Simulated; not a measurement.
# IrRb2F6, PBE: a self-consistent calculation at fixed positions

Program: an electronic-structure code (development build), plane waves with its own PAW datasets. The cell matches entry 2216659 of the Crystallography Open Database, at 0.981 times its volume per atom.

## Input

Lengths are in Å, energies in eV and positions fractional. Keys for the starting density, mixing and convergence are left out.

```yaml
crystal:
  lattice:
    - [2.96641, 5.137973, 0.0]
    - [-2.96641, 5.137973, 0.0]
    - [0.0, 0.0, 4.762609]
  atoms:
    - { symbol: Ir, position: [0.0, 0.0, 0.5] }
    - { symbol: Rb, position: [0.6667, 0.6666, 0.20338] }
    - { symbol: Rb, position: [0.3333, 0.3334, 0.79662] }
    - { symbol: F, position: [0.15652, 0.15648, 0.2798] }
    - { symbol: F, position: [0.687, 0.15652, 0.2798] }
    - { symbol: F, position: [0.15648, 0.687, 0.2798] }
    - { symbol: F, position: [0.313, 0.84352, 0.7202] }
    - { symbol: F, position: [0.84352, 0.84348, 0.7202] }
    - { symbol: F, position: [0.84348, 0.313, 0.7202] }
kpoints:
  mp_grid: { grid: [4, 4, 4], shift: [0.0, 0.0, 0.0] }
magnetization:
  spin_polarized: false
scf:
  occupations: { method: fermi_dirac }
  lower_state_search: "off"
hamiltonian:
  pseudopotentials: { kind: paw }
  xc: pbe
basis:
  ecutwfc: 420
```

## Result

- Free energy: -23323.1651 eV per cell, -2591.4628 eV per atom (its zero depends on the PAW datasets)
- Energy extrapolated to zero smearing: -23323.0370 eV per cell
- Valence electrons: 77
- k-points at the start of the run: 24
- Spin: not polarised

Electrons near each atom are the smooth valence density's integral over a sphere (radii in Å: Ir 1.40, Rb 1.40, F 0.96). The spheres may overlap, only waves up to 11 Å⁻¹ are summed, and the values aren't ionic charges.

| Atom | Electrons |
|---|---|
| Ir 1 | 16.77 |
| Rb 2 | 7.46 |
| Rb 3 | 7.46 |
| F 4 | 6.73 |
| F 5 | 6.73 |
| F 6 | 6.73 |
| F 7 | 6.73 |
| F 8 | 6.73 |
| F 9 | 6.73 |

Long-wave Fourier components of the smooth valence density, as its integral over the cell times exp(-iG·r), in electrons:

| h k l | d, Å | Re | Im |
|---|---|---|---|
| 1 0 0 | 5.138 | 16.4 | 0.00 |
| 1 1 0 | 5.138 | 16.4 | 0.00 |
| 0 1 0 | 5.138 | 16.4 | 0.00 |
| 0 0 1 | 4.763 | -16.7 | 0.00 |
| 1 0 1 | 3.493 | -14.3 | 0.00 |
| 1 0 -1 | 3.493 | -13.6 | 0.00 |
| 1 1 1 | 3.493 | -13.6 | 0.00 |
| 1 1 -1 | 3.493 | -14.3 | 0.00 |
| 0 1 1 | 3.493 | -14.3 | 0.00 |
| 0 1 -1 | 3.493 | -13.6 | 0.00 |
| 2 1 0 | 2.966 | 7.34 | 0.01 |
| 1 2 0 | 2.966 | 7.34 | -0.01 |
| 1 -1 0 | 2.966 | 7.34 | -0.01 |
| 2 0 0 | 2.569 | -9.70 | 0.00 |

This state isn't known to be the ground state.
